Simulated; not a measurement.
# P2B2, PBEsol: a self-consistent calculation at fixed positions

Program: an electronic-structure code (development build), plane waves with its own PAW datasets. The cell is strained, with displaced atoms. It was generated, and needn't be a real material.

## Input

Lengths are in Å, energies in eV and positions fractional. Keys for the starting density, mixing and convergence are left out.

```yaml
crystal:
  lattice:
    - [-2.223054, 0.029821, 2.259881]
    - [2.218952, 0.005367, 2.255779]
    - [-0.024453, 4.556552, 0.035188]
  atoms:
    - { symbol: P, position: [0.001299, 0.498962, 0.256542] }
    - { symbol: P, position: [0.523893, 0.025462, 0.748009] }
    - { symbol: B, position: [0.01172, 0.006784, 0.000219] }
    - { symbol: B, position: [0.490058, 0.505567, 0.502782] }
kpoints:
  mp_grid: { grid: [6, 6, 4], shift: [0.0, 0.0, 0.0] }
magnetization:
  spin_polarized: false
scf:
  occupations: { method: fermi_dirac }
  lower_state_search: "off"
hamiltonian:
  pseudopotentials: { kind: paw }
  xc: pbesol
basis:
  ecutwfc: 420
```

## Result

- Free energy: -1787.0437 eV per cell, -446.7609 eV per atom (its zero depends on the PAW datasets)
- Energy extrapolated to zero smearing: -1787.0432 eV per cell
- Valence electrons: 16
- k-points at the start of the run: 76
- Spin: not polarised

Electrons near each atom are the smooth valence density's integral over a sphere (radii in Å: P 1.39, B 1.15). The spheres may overlap, only waves up to 11 Å⁻¹ are summed, and the values aren't ionic charges.

| Atom | Electrons |
|---|---|
| P 1 | 5.24 |
| P 2 | 5.26 |
| B 3 | 3.30 |
| B 4 | 3.38 |

Long-wave Fourier components of the smooth valence density, as its integral over the cell times exp(-iG·r), in electrons:

| h k l | d, Å | Re | Im |
|---|---|---|---|
| 0 0 1 | 4.556 | -0.17 | 0.04 |
| 1 0 0 | 3.169 | 0.01 | 0.06 |
| 0 1 0 | 3.164 | -0.03 | -0.34 |
| 1 0 1 | 2.625 | 2.15 | -2.60 |
| 0 1 1 | 2.603 | 2.56 | 2.36 |
| 0 1 -1 | 2.595 | 2.17 | -2.52 |
| 1 0 -1 | 2.579 | 2.43 | 2.40 |
| 0 0 2 | 2.278 | 0.09 | 0.01 |
| 1 1 0 | 2.258 | 0.13 | 0.15 |
| 1 -1 0 | 2.221 | 0.13 | 0.04 |
| 1 1 1 | 2.035 | -0.12 | -0.07 |
| 1 1 -1 | 2.010 | 0.12 | -0.12 |
| 1 -1 1 | 2.005 | 0.03 | -0.03 |
| 1 -1 -1 | 1.988 | -0.01 | -0.05 |

This state isn't known to be the ground state.
